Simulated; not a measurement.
# Cd2Hg2O4, r2SCAN: a self-consistent calculation at fixed positions

Program: an electronic-structure code (development build), plane waves with its own PAW datasets. The cell is strained, with displaced atoms. It was generated, and needn't be a real material.

## Input

Lengths are in Å, energies in eV and positions fractional. Keys for the starting density, mixing and convergence are left out.

```yaml
crystal:
  lattice:
    - [3.130959, 5.228636, 0.03511]
    - [2.846612, -1.579975, -0.044216]
    - [-2.813412, -1.886507, -5.981767]
  atoms:
    - { symbol: Cd, position: [0.98538, 0.015727, 0.996384] }
    - { symbol: Cd, position: [0.489379, 0.520375, 0.987468] }
    - { symbol: Hg, position: [0.482751, 0.054796, 0.477543] }
    - { symbol: Hg, position: [0.001321, 0.473969, 0.47886] }
    - { symbol: O, position: [0.289701, 0.589314, 0.220908] }
    - { symbol: O, position: [0.792388, 0.132251, 0.199125] }
    - { symbol: O, position: [0.245663, 0.903051, 0.781129] }
    - { symbol: O, position: [0.721447, 0.367383, 0.785523] }
kpoints:
  mp_grid: { grid: [4, 6, 3], shift: [0.5, 0.5, 0.0] }
magnetization:
  spin_polarized: false
scf:
  occupations: { method: methfessel_paxton, width: 0.0119 }
  lower_state_search: "off"
hamiltonian:
  pseudopotentials: { kind: paw }
  xc: r2scan
basis:
  ecutwfc: 500
```

## Result

- Free energy: -46461.7936 eV per cell, -5807.7242 eV per atom (its zero depends on the PAW datasets)
- Energy extrapolated to zero smearing: -46461.7936 eV per cell
- Valence electrons: 104
- k-points at the start of the run: 36
- Spin: not polarised

Electrons near each atom are the smooth valence density's integral over a sphere (radii in Å: Cd 1.40, Hg 1.40, O 0.95). The spheres may overlap, only waves up to 11 Å⁻¹ are summed, and the values aren't ionic charges.

| Atom | Electrons |
|---|---|
| Cd 1 | 18.73 |
| Cd 2 | 18.73 |
| Hg 3 | 18.81 |
| Hg 4 | 18.83 |
| O 5 | 5.64 |
| O 6 | 5.73 |
| O 7 | 5.61 |
| O 8 | 5.66 |

Long-wave Fourier components of the smooth valence density, as its integral over the cell times exp(-iG·r), in electrons:

| h k l | d, Å | Re | Im |
|---|---|---|---|
| 0 0 1 | 5.983 | 6.07 | -2.76 |
| 1 0 -1 | 5.431 | 0.25 | 4.94 |
| 1 0 0 | 5.426 | -0.71 | -1.66 |
| 1 0 -2 | 3.339 | -0.41 | 2.07 |
| 1 0 1 | 3.335 | -0.32 | 1.21 |
| 0 1 0 | 3.173 | -0.66 | -7.83 |
| 0 1 -1 | 3.103 | 2.03 | 5.08 |
| 2 0 -1 | 3.046 | -7.93 | 5.52 |
| 0 0 2 | 2.992 | 34.6 | 8.81 |
| 1 1 -1 | 2.908 | 42.1 | -5.79 |
| 1 -1 0 | 2.830 | -5.49 | 2.53 |
| 2 0 -2 | 2.715 | 58.3 | -4.70 |
| 2 0 0 | 2.713 | 32.0 | 8.63 |
| 1 1 0 | 2.656 | 15.3 | -0.74 |

This state isn't known to be the ground state.
